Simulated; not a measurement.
# Ge2Ru2Er, PBE: a self-consistent calculation at fixed positions

Program: an electronic-structure code (development build), plane waves with its own PAW datasets. The cell is disordered. It was generated, and needn't be a real material.

## Input

Lengths are in Å, energies in eV and positions fractional. Keys for the starting density, mixing and convergence are left out.

```yaml
crystal:
  lattice:
    - [4.547601, 0.109049, -0.308705]
    - [-0.3259, 4.737604, 1.150016]
    - [-0.847364, -0.204494, 4.394089]
  atoms:
    - { symbol: Ge, position: [0.395367, 0.204977, 0.604204] }
    - { symbol: Ge, position: [0.201726, 0.617521, 0.7046] }
    - { symbol: Ru, position: [0.710354, 0.458637, 0.071451] }
    - { symbol: Ru, position: [0.662728, 0.79753, 0.500307] }
    - { symbol: Er, position: [0.073506, 0.979992, 0.064652] }
kpoints:
  mp_grid: { grid: [4, 4, 4], shift: [0.0, 0.5, 0.5] }
magnetization:
  spin_polarized: false
scf:
  occupations: { method: fermi_dirac }
  lower_state_search: "off"
hamiltonian:
  pseudopotentials: { kind: paw }
  xc: pbe
basis:
  ecutwfc: 420
```

## Result

- Free energy: -32432.6912 eV per cell, -6486.5382 eV per atom (its zero depends on the PAW datasets)
- Energy extrapolated to zero smearing: -32432.3768 eV per cell
- Valence electrons: 82
- k-points at the start of the run: 32
- Spin: not polarised

Electrons near each atom are the smooth valence density's integral over a sphere (radii in Å: Ge 1.40, Ru 1.40, Er 1.40). The spheres may overlap, only waves up to 11 Å⁻¹ are summed, and the values aren't ionic charges.

| Atom | Electrons |
|---|---|
| Ge 1 | 13.03 |
| Ge 2 | 13.20 |
| Ru 3 | 14.96 |
| Ru 4 | 15.16 |
| Er 5 | 20.13 |

Long-wave Fourier components of the smooth valence density, as its integral over the cell times exp(-iG·r), in electrons:

| h k l | d, Å | Re | Im |
|---|---|---|---|
| 0 1 0 | 4.788 | 3.92 | 7.98 |
| 1 0 0 | 4.407 | 0.53 | -3.05 |
| 0 0 1 | 4.251 | 2.59 | 5.63 |
| 1 0 -1 | 3.532 | 6.86 | 8.12 |
| 0 1 1 | 3.531 | 0.44 | -12.5 |
| 1 -1 0 | 3.257 | 14.5 | -15.4 |
| 1 1 0 | 3.229 | 5.54 | -1.47 |
| 1 -1 -1 | 3.098 | 11.0 | -7.36 |
| 0 1 -1 | 2.915 | 2.81 | 2.70 |
| 1 0 1 | 2.737 | 31.7 | -4.13 |
| 1 1 -1 | 2.641 | 44.0 | -7.43 |
| 1 1 1 | 2.506 | 11.5 | -21.6 |
| 0 2 0 | 2.394 | 5.85 | -1.84 |
| 0 2 1 | 2.280 | 39.9 | -3.04 |

This state isn't known to be the ground state.
